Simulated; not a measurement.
# F6CdBi, a composed functional: a self-consistent calculation at fixed positions

Program: an electronic-structure code (development build), plane waves with its own PAW datasets. The cell is a known structure type with other elements put in, then strained and with its atoms displaced. It was generated, and needn't be a real material.

## Input

Lengths are in Å, energies in eV and positions fractional. Keys for the starting density, mixing and convergence are left out.

```yaml
crystal:
  lattice:
    - [5.398103, -0.157631, -0.002424]
    - [-2.835564, 4.653444, -0.074232]
    - [0.088831, -3.127996, 4.755941]
  atoms:
    - { symbol: F, position: [0.422935, 0.211956, 0.239903] }
    - { symbol: F, position: [0.011781, 0.436547, 0.235887] }
    - { symbol: F, position: [0.818018, 0.842796, 0.247966] }
    - { symbol: F, position: [0.586825, 0.777449, 0.737744] }
    - { symbol: F, position: [0.960404, 0.549252, 0.754207] }
    - { symbol: F, position: [0.180736, 0.158117, 0.753413] }
    - { symbol: Cd, position: [0.505856, 0.978306, 0.496782] }
    - { symbol: Bi, position: [0.995819, 0.000494, 0.0042] }
kpoints:
  mp_grid: { grid: [4, 5, 4], shift: [0.0, 0.0, 0.0] }
magnetization:
  spin_polarized: false
scf:
  occupations: { method: gaussian, width: 0.2031 }
  lower_state_search: "off"
hamiltonian:
  pseudopotentials: { kind: paw }
  xc: { exchange: r2scan, correlation: pbe }
basis:
  ecutwfc: 500
```

## Result

- Free energy: -25534.9784 eV per cell, -3191.8723 eV per atom (its zero depends on the PAW datasets)
- Energy extrapolated to zero smearing: -25534.9476 eV per cell
- Valence electrons: 77
- k-points at the start of the run: 42
- Spin: not polarised

Electrons near each atom are the smooth valence density's integral over a sphere (radii in Å: F 0.96, Cd 1.40, Bi 1.40). The spheres may overlap, only waves up to 11 Å⁻¹ are summed, and the values aren't ionic charges.

| Atom | Electrons |
|---|---|
| F 1 | 6.74 |
| F 2 | 6.76 |
| F 3 | 6.79 |
| F 4 | 6.76 |
| F 5 | 6.76 |
| F 6 | 6.76 |
| Cd 7 | 18.33 |
| Bi 8 | 13.31 |

Long-wave Fourier components of the smooth valence density, as its integral over the cell times exp(-iG·r), in electrons:

| h k l | d, Å | Re | Im |
|---|---|---|---|
| 0 0 1 | 4.704 | -4.77 | -0.58 |
| 1 -1 0 | 4.496 | -0.02 | 2.44 |
| 0 1 -1 | 4.388 | 0.09 | -2.05 |
| 1 0 0 | 4.288 | 1.04 | 2.27 |
| 1 -1 1 | 3.978 | 20.7 | -1.99 |
| 1 0 -1 | 3.843 | 22.5 | -0.95 |
| 0 1 0 | 3.777 | 22.2 | 1.56 |
| 0 1 -2 | 2.838 | 22.1 | 1.64 |
| 1 -1 -1 | 2.815 | 22.8 | -3.50 |
| 1 0 1 | 2.758 | 23.3 | -0.56 |
| 1 -2 1 | 2.721 | 4.92 | -3.83 |
| 2 -1 0 | 2.696 | 6.51 | -2.51 |
| 1 1 -1 | 2.586 | 3.96 | 1.88 |
| 1 -1 2 | 2.445 | -8.82 | 2.08 |

This state isn't known to be the ground state.
